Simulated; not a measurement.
# Er3Sb2NiAl3, a composed functional: a self-consistent calculation at fixed positions

Program: an electronic-structure code (development build), plane waves with its own PAW datasets. The cell is a known structure type with other elements put in, at an estimated volume. It was generated, and needn't be a real material.

## Input

Lengths are in Å, energies in eV and positions fractional. Keys for the starting density, mixing and convergence are left out.

```yaml
crystal:
  lattice:
    - [7.227579, 0.0, 0.0]
    - [-3.61379, 6.259268, 0.0]
    - [0.0, 0.0, 4.385605]
  atoms:
    - { symbol: Er, position: [0.0, 0.40859, 0.5] }
    - { symbol: Er, position: [0.40859, 0.0, 0.5] }
    - { symbol: Er, position: [0.59141, 0.59141, 0.5] }
    - { symbol: Sb, position: [0.6667, 0.3333, 0.0] }
    - { symbol: Sb, position: [0.3333, 0.6667, 0.0] }
    - { symbol: Ni, position: [0.0, 0.0, 0.5] }
    - { symbol: Al, position: [0.7666, 0.0, 0.0] }
    - { symbol: Al, position: [0.2334, 0.2334, 0.0] }
    - { symbol: Al, position: [0.0, 0.7666, 0.0] }
kpoints:
  mp_grid: { grid: [3, 3, 4], shift: [0.0, 0.0, 0.0] }
magnetization:
  spin_polarized: false
scf:
  occupations: { method: fermi_dirac }
  lower_state_search: "off"
hamiltonian:
  pseudopotentials: { kind: paw }
  xc: { exchange: { pbe: 0.22, slater: 0.78 }, correlation: pbe }
basis:
  ecutwfc: 420
```

## Result

- Free energy: -55490.0738 eV per cell, -6165.5638 eV per atom (its zero depends on the PAW datasets)
- Energy extrapolated to zero smearing: -55489.2279 eV per cell
- Valence electrons: 123
- k-points at the start of the run: 12
- Spin: not polarised

Electrons near each atom are the smooth valence density's integral over a sphere (radii in Å: Er 1.40, Sb 1.40, Ni 1.38, Al 1.40). The spheres may overlap, only waves up to 11 Å⁻¹ are summed, and the values aren't ionic charges.

| Atom | Electrons |
|---|---|
| Er 1 | 20.04 |
| Er 2 | 20.04 |
| Er 3 | 20.04 |
| Sb 4 | 13.33 |
| Sb 5 | 13.33 |
| Ni 6 | 17.44 |
| Al 7 | 1.94 |
| Al 8 | 1.94 |
| Al 9 | 1.94 |

Long-wave Fourier components of the smooth valence density, as its integral over the cell times exp(-iG·r), in electrons:

| h k l | d, Å | Re | Im |
|---|---|---|---|
| 0 1 0 | 6.259 | -6.98 | 0.00 |
| 1 0 0 | 6.259 | -6.98 | 0.00 |
| 1 -1 0 | 6.259 | -6.99 | 0.00 |
| 0 0 1 | 4.386 | -41.8 | 0.00 |
| 1 1 0 | 3.614 | 14.0 | -30.7 |
| 2 -1 0 | 3.614 | 14.0 | 30.7 |
| 1 -2 0 | 3.614 | 14.0 | -30.7 |
| 0 1 1 | 3.592 | -12.8 | 0.00 |
| 0 1 -1 | 3.592 | -12.8 | 0.00 |
| 1 0 1 | 3.592 | -12.8 | 0.00 |
| 1 0 -1 | 3.592 | -12.8 | 0.00 |
| 1 -1 1 | 3.592 | -12.8 | 0.00 |
| 1 -1 -1 | 3.592 | -12.8 | 0.00 |
| 0 2 0 | 3.130 | 31.2 | 0.00 |

This state isn't known to be the ground state.
